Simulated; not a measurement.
# PdIr3Sn4, PBE: a self-consistent calculation at fixed positions

Program: an electronic-structure code (development build), plane waves with its own PAW datasets. The cell is a crystal's, with a point defect. It was generated, and needn't be a real material.

## Input

Lengths are in Å, energies in eV and positions fractional. Keys for the starting density, mixing and convergence are left out.

```yaml
crystal:
  lattice:
    - [5.928644, 3.216011, 0.094737]
    - [-2.189467, 3.585375, 0.023918]
    - [0.050089, 0.067988, 5.946996]
  atoms:
    - { symbol: Pd, position: [0.995808, 0.012354, 0.00139] }
    - { symbol: Ir, position: [0.501169, 0.516638, 0.988428] }
    - { symbol: Ir, position: [0.003094, 0.987523, 0.498183] }
    - { symbol: Ir, position: [0.508344, 0.514754, 0.501613] }
    - { symbol: Sn, position: [0.175123, 0.510951, 0.260611] }
    - { symbol: Sn, position: [0.671673, 0.009816, 0.258875] }
    - { symbol: Sn, position: [0.330097, 0.988052, 0.739389] }
    - { symbol: Sn, position: [0.835816, 0.497227, 0.749578] }
kpoints:
  mp_grid: { grid: [3, 4, 3], shift: [0.5, 0.0, 0.5] }
magnetization:
  spin_polarized: false
scf:
  occupations: { method: fermi_dirac }
  lower_state_search: "off"
hamiltonian:
  pseudopotentials: { kind: paw }
  xc: pbe
basis:
  ecutwfc: 420
```

## Result

- Free energy: -66877.3243 eV per cell, -8359.6655 eV per atom (its zero depends on the PAW datasets)
- Energy extrapolated to zero smearing: -66877.2621 eV per cell
- Valence electrons: 125
- k-points at the start of the run: 19
- Spin: not polarised

Electrons near each atom are the smooth valence density's integral over a sphere (radii in Å: Pd 1.40, Ir 1.40, Sn 1.40). The spheres may overlap, only waves up to 11 Å⁻¹ are summed, and the values aren't ionic charges.

| Atom | Electrons |
|---|---|
| Pd 1 | 17.34 |
| Ir 2 | 15.91 |
| Ir 3 | 15.98 |
| Ir 4 | 15.99 |
| Sn 5 | 12.30 |
| Sn 6 | 12.31 |
| Sn 7 | 12.31 |
| Sn 8 | 12.33 |

Long-wave Fourier components of the smooth valence density, as its integral over the cell times exp(-iG·r), in electrons:

| h k l | d, Å | Re | Im |
|---|---|---|---|
| 1 0 0 | 6.734 | 1.34 | 0.70 |
| 0 0 1 | 5.945 | -1.08 | 0.93 |
| 1 0 1 | 4.519 | 1.72 | -0.08 |
| 1 0 -1 | 4.397 | 1.61 | 1.58 |
| 0 1 0 | 4.195 | 1.47 | 3.10 |
| 1 -1 0 | 3.646 | 28.4 | 2.06 |
| 1 1 0 | 3.481 | 31.0 | -2.44 |
| 0 1 1 | 3.448 | 0.59 | -3.05 |
| 0 1 -1 | 3.408 | 1.70 | -0.60 |
| 2 0 0 | 3.367 | 26.5 | -0.32 |
| 1 -1 1 | 3.114 | 30.6 | 2.80 |
| 1 -1 -1 | 3.102 | -25.7 | 2.14 |
| 1 1 1 | 3.037 | 31.9 | -1.53 |
| 1 1 -1 | 2.973 | -26.7 | -1.01 |

This state isn't known to be the ground state.
